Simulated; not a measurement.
# Lu2Fe4, LDA: a self-consistent calculation at fixed positions

Program: an electronic-structure code (development build), plane waves with its own PAW datasets. The cell is a known structure type with other elements put in, then strained and with its atoms displaced. It was generated, and needn't be a real material.

## Input

Lengths are in Å, energies in eV and positions fractional. Keys for the starting density, mixing and convergence are left out.

```yaml
crystal:
  lattice:
    - [0.034984, 3.580566, 3.635802]
    - [3.570655, 0.036706, 3.63408]
    - [3.596529, 3.604718, 0.010832]
  atoms:
    - { symbol: Lu, position: [0.989466, 0.001481, 0.005326] }
    - { symbol: Lu, position: [0.252519, 0.236845, 0.254231] }
    - { symbol: Fe, position: [0.625209, 0.631912, 0.627006] }
    - { symbol: Fe, position: [0.128203, 0.625038, 0.630728] }
    - { symbol: Fe, position: [0.63121, 0.619918, 0.10746] }
    - { symbol: Fe, position: [0.625092, 0.119872, 0.621859] }
kpoints:
  mp_grid: { grid: [5, 5, 4], shift: [0.0, 0.5, 0.5] }
magnetization:
  spin_polarized: false
scf:
  occupations: { method: fermi_dirac }
  lower_state_search: "off"
hamiltonian:
  pseudopotentials: { kind: paw }
  xc: lda
basis:
  ecutwfc: 420
```

## Result

- Free energy: -46666.0975 eV per cell, -7777.6829 eV per atom (its zero depends on the PAW datasets)
- Energy extrapolated to zero smearing: -46665.8899 eV per cell
- Valence electrons: 114
- k-points at the start of the run: 50
- Spin: not polarised

Electrons near each atom are the smooth valence density's integral over a sphere (radii in Å: Lu 1.40, Fe 1.40). The spheres may overlap, only waves up to 11 Å⁻¹ are summed, and the values aren't ionic charges.

| Atom | Electrons |
|---|---|
| Lu 1 | 23.10 |
| Lu 2 | 23.09 |
| Fe 3 | 15.84 |
| Fe 4 | 15.83 |
| Fe 5 | 15.85 |
| Fe 6 | 15.85 |

Long-wave Fourier components of the smooth valence density, as the integral over the cell of the density times exp(-iG·r), in electrons:

| h k l | d, Å | Re | Im |
|---|---|---|---|
| 1 1 1 | 4.177 | 2.02 | 0.36 |
| 0 0 1 | 4.160 | 2.02 | -0.62 |
| 1 0 0 | 4.122 | 1.14 | 0.23 |
| 0 1 0 | 4.120 | 3.38 | -1.01 |
| 1 1 0 | 3.630 | -0.78 | -0.19 |
| 1 0 1 | 3.574 | -0.11 | 1.37 |
| 0 1 1 | 3.566 | -3.59 | -1.98 |
| 2 1 1 | 2.551 | 30.8 | 4.34 |
| 1 2 1 | 2.547 | 30.7 | 3.10 |
| 1 1 2 | 2.546 | 31.0 | -1.63 |
| 0 1 -1 | 2.542 | 30.7 | 2.79 |
| 1 0 -1 | 2.540 | 30.8 | 2.99 |
| 1 -1 0 | 2.503 | 30.3 | -0.10 |
| 2 2 1 | 2.189 | 26.7 | -26.6 |

This state isn't known to be the ground state. Spin polarisation was switched off, and a magnetic state may lie much lower.
